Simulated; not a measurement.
# Au4Sn4Ca4, a composed functional: a self-consistent calculation at fixed positions

Program: an electronic-structure code (development build), plane waves with its own PAW datasets. The cell is a slab in vacuum. It was generated, and needn't be a real material.

## Input

Lengths are in Å, energies in eV and positions fractional. Keys for the starting density, mixing and convergence are left out.

```yaml
crystal:
  lattice:
    - [5.768611, 0.0, 0.0]
    - [-1.063882, 5.643975, 0.0]
    - [0.0, 0.0, 16.054156]
  atoms:
    - { symbol: Au, position: [0.776718, 0.696282, 0.204506] }
    - { symbol: Au, position: [0.110508, 0.436049, 0.430599] }
    - { symbol: Au, position: [0.347482, 0.243187, 0.203445] }
    - { symbol: Au, position: [0.660519, 0.995228, 0.446368] }
    - { symbol: Sn, position: [0.345843, 0.277494, 0.040578] }
    - { symbol: Sn, position: [0.61608, 0.023169, 0.277136] }
    - { symbol: Sn, position: [0.718653, 0.677798, 0.029488] }
    - { symbol: Sn, position: [0.031118, 0.42807, 0.274434] }
    - { symbol: Ca, position: [0.826147, 0.187379, 0.109251] }
    - { symbol: Ca, position: [0.139381, 0.933184, 0.342268] }
    - { symbol: Ca, position: [0.239385, 0.760328, 0.126445] }
    - { symbol: Ca, position: [0.579727, 0.490378, 0.365347] }
kpoints:
  mp_grid: { grid: [3, 3, 1], shift: [0.0, 0.0, 0.0] }
magnetization:
  spin_polarized: false
scf:
  occupations: { method: fermi_dirac, width: 0.0147 }
  lower_state_search: "off"
hamiltonian:
  pseudopotentials: { kind: paw }
  xc:
    exchange: { pbe: { weight: 1.0, kappa: 0.763, mu: 0.1817 } }
    correlation: pbesol
basis:
  ecutwfc: 420
```

## Result

- Free energy: -83657.1431 eV per cell, -6971.4286 eV per atom (its zero depends on the PAW datasets)
- Energy extrapolated to zero smearing: -83657.1422 eV per cell
- Valence electrons: 172
- k-points at the start of the run: 5
- Spin: not polarised

Electrons near each atom are the smooth valence density's integral over a sphere (radii in Å: Au 1.40, Sn 1.40, Ca 1.40). The spheres may overlap, only waves up to 11 Å⁻¹ are summed, and the values aren't ionic charges.

| Atom | Electrons |
|---|---|
| Au 1 | 18.09 |
| Au 2 | 17.85 |
| Au 3 | 18.17 |
| Au 4 | 17.75 |
| Sn 5 | 12.34 |
| Sn 6 | 12.67 |
| Sn 7 | 12.25 |
| Sn 8 | 12.66 |
| Ca 9 | 8.55 |
| Ca 10 | 8.54 |
| Ca 11 | 8.52 |
| Ca 12 | 8.53 |

Long-wave Fourier components of the smooth valence density, as its integral over the cell times exp(-iG·r), in electrons:

| h k l | d, Å | Re | Im |
|---|---|---|---|
| 0 0 1 | 16.054 | 0.99 | -111 |
| 0 0 2 | 8.027 | -8.65 | 1.77 |
| 1 0 0 | 5.669 | -6.67 | 10.3 |
| 0 1 0 | 5.644 | -6.54 | -11.3 |
| 0 0 3 | 5.351 | -3.69 | -20.3 |
| 1 0 1 | 5.345 | -4.36 | 0.38 |
| 1 0 -1 | 5.345 | -13.2 | -2.74 |
| 0 1 1 | 5.324 | -13.9 | 6.98 |
| 0 1 -1 | 5.324 | 1.26 | 0.14 |
| 1 0 2 | 4.630 | -4.79 | 7.83 |
| 1 0 -2 | 4.630 | -3.09 | -3.62 |
| 0 1 2 | 4.617 | 0.82 | 0.27 |
| 0 1 -2 | 4.617 | -3.79 | 0.22 |
| 1 -1 0 | 4.431 | 9.36 | 8.92 |

This state isn't known to be the ground state.
